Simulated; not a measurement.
# SrSnHB, HSE06: a self-consistent calculation at fixed positions

Program: an electronic-structure code (development build), plane waves with its own PAW datasets. The cell is a known structure type with other elements put in, at an estimated volume. It was generated, and needn't be a real material.

## Input

Lengths are in Å, energies in eV and positions fractional. Keys for the starting density, mixing and convergence are left out.

```yaml
crystal:
  lattice:
    - [4.296066, 0.0, 0.0]
    - [-2.148033, 3.720507, 0.0]
    - [0.0, 0.0, 4.974847]
  atoms:
    - { symbol: Sr, position: [0.0, 0.0, 0.0] }
    - { symbol: Sn, position: [0.3333, 0.6667, 0.4521] }
    - { symbol: H, position: [0.6667, 0.3333, 0.9366] }
    - { symbol: B, position: [0.6667, 0.3333, 0.6006] }
kpoints:
  mp_grid: { grid: [3, 3, 3], shift: [0, 0, 0] }
magnetization:
  spin_polarized: false
scf:
  occupations: { method: fermi_dirac }
hamiltonian:
  pseudopotentials: { kind: paw }
  xc: hse06
basis:
  ecutwfc: 420
```

## Result

The hybrid ran on the mesh above. Its free energy and density were then corrected to a 5×5×4 mesh, by adding the change that a PBE run showed between the two meshes.

- Free energy: -9746.9804 eV per cell, -2436.7451 eV per atom (its zero depends on the PAW datasets)
- Valence electrons: 28
- k-points at the start of the run: 10
- Spin: not polarised

Electrons near each atom are the smooth valence density's integral over a sphere (radii in Å: Sr 1.40, Sn 1.40, H 0.66, B 1.15). The spheres may overlap, only waves up to 11 Å⁻¹ are summed, and the values aren't ionic charges.

| Atom | Electrons |
|---|---|
| Sr 1 | 8.02 |
| Sn 2 | 12.26 |
| H 3 | 0.63 |
| B 4 | 2.32 |

Long-wave Fourier components of the smooth valence density, as its integral over the cell times exp(-iG·r), in electrons:

| h k l | d, Å | Re | Im |
|---|---|---|---|
| 0 0 1 | 4.975 | -4.57 | -1.66 |
| 0 1 0 | 3.720 | -0.42 | 6.13 |
| 1 0 0 | 3.720 | -0.42 | -6.13 |
| 1 -1 0 | 3.720 | -0.43 | 6.13 |
| 0 1 1 | 2.979 | 11.7 | -5.58 |
| 0 1 -1 | 2.979 | 5.60 | -7.06 |
| 1 0 1 | 2.979 | 5.60 | 7.06 |
| 1 0 -1 | 2.979 | 11.7 | 5.58 |
| 1 -1 1 | 2.979 | 11.7 | -5.58 |
| 1 -1 -1 | 2.979 | 5.60 | -7.06 |
| 0 0 2 | 2.487 | 9.82 | 3.37 |
| 1 1 0 | 2.148 | 9.39 | 0.00 |
| 1 -2 0 | 2.148 | 9.39 | 0.00 |
| 2 -1 0 | 2.148 | 9.39 | 0.00 |

This state isn't known to be the ground state.
